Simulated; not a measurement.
# Te4K4Na4, a composed functional: a self-consistent calculation at fixed positions

Program: an electronic-structure code (development build), plane waves with its own PAW datasets. The cell is strained, with displaced atoms. It was generated, and needn't be a real material.

## Input

Lengths are in Å, energies in eV and positions fractional. Keys for the starting density, mixing and convergence are left out.

```yaml
crystal:
  lattice:
    - [8.531807, -0.007393, -0.013343]
    - [-0.004454, 5.186676, -0.021217]
    - [-0.014507, -0.038289, 9.299907]
  atoms:
    - { symbol: Te, position: [0.283918, 0.226544, 0.893334] }
    - { symbol: Te, position: [0.208825, 0.784347, 0.431395] }
    - { symbol: Te, position: [0.789048, 0.298303, 0.631228] }
    - { symbol: Te, position: [0.69238, 0.717945, 0.104272] }
    - { symbol: K, position: [0.017949, 0.255576, 0.186928] }
    - { symbol: K, position: [0.480134, 0.694649, 0.653894] }
    - { symbol: K, position: [0.496444, 0.246076, 0.25566] }
    - { symbol: K, position: [0.020454, 0.740597, 0.833648] }
    - { symbol: Na, position: [0.171099, 0.202278, 0.58524] }
    - { symbol: Na, position: [0.315858, 0.701056, 0.102277] }
    - { symbol: Na, position: [0.632951, 0.225675, 0.900504] }
    - { symbol: Na, position: [0.832396, 0.763264, 0.423998] }
kpoints:
  mp_grid: { grid: [2, 4, 2], shift: [0.0, 0.0, 0.0] }
magnetization:
  spin_polarized: false
scf:
  occupations: { method: fermi_dirac }
  lower_state_search: "off"
hamiltonian:
  pseudopotentials: { kind: paw }
  xc: { exchange: pbe, correlation: lda }
basis:
  ecutwfc: 420
```

## Result

- Free energy: -40394.9305 eV per cell, -3366.2442 eV per atom (its zero depends on the PAW datasets)
- Energy extrapolated to zero smearing: -40394.9305 eV per cell
- Valence electrons: 136
- k-points at the start of the run: 12
- Spin: not polarised

Electrons near each atom are the smooth valence density's integral over a sphere (radii in Å: Te 1.40, K 1.40, Na 1.40). The spheres may overlap, only waves up to 11 Å⁻¹ are summed, and the values aren't ionic charges.

| Atom | Electrons |
|---|---|
| Te 1 | 14.25 |
| Te 2 | 14.27 |
| Te 3 | 14.21 |
| Te 4 | 14.21 |
| K 5 | 7.82 |
| K 6 | 7.86 |
| K 7 | 7.85 |
| K 8 | 7.84 |
| Na 9 | 8.38 |
| Na 10 | 8.25 |
| Na 11 | 8.31 |
| Na 12 | 8.23 |

Long-wave Fourier components of the smooth valence density, as the integral over the cell of the density times exp(-iG·r), in electrons:

| h k l | d, Å | Re | Im |
|---|---|---|---|
| 0 0 1 | 9.300 | 0.98 | 3.44 |
| 1 0 0 | 8.532 | -1.94 | -5.17 |
| 1 0 -1 | 6.297 | -15.2 | -0.79 |
| 1 0 1 | 6.277 | -14.4 | 3.39 |
| 0 1 0 | 5.186 | -2.95 | -0.20 |
| 0 0 2 | 4.650 | 8.97 | -8.21 |
| 0 1 -1 | 4.546 | -24.4 | -5.86 |
| 0 1 1 | 4.514 | 18.7 | -6.82 |
| 1 -1 0 | 4.435 | 3.43 | -9.81 |
| 1 1 0 | 4.428 | 3.04 | -7.16 |
| 2 0 0 | 4.266 | -30.2 | -6.29 |
| 1 0 -2 | 4.088 | -16.9 | -12.0 |
| 1 0 2 | 4.077 | 21.8 | -0.99 |
| 1 1 -1 | 4.012 | -17.9 | 4.25 |

This state isn't known to be the ground state.
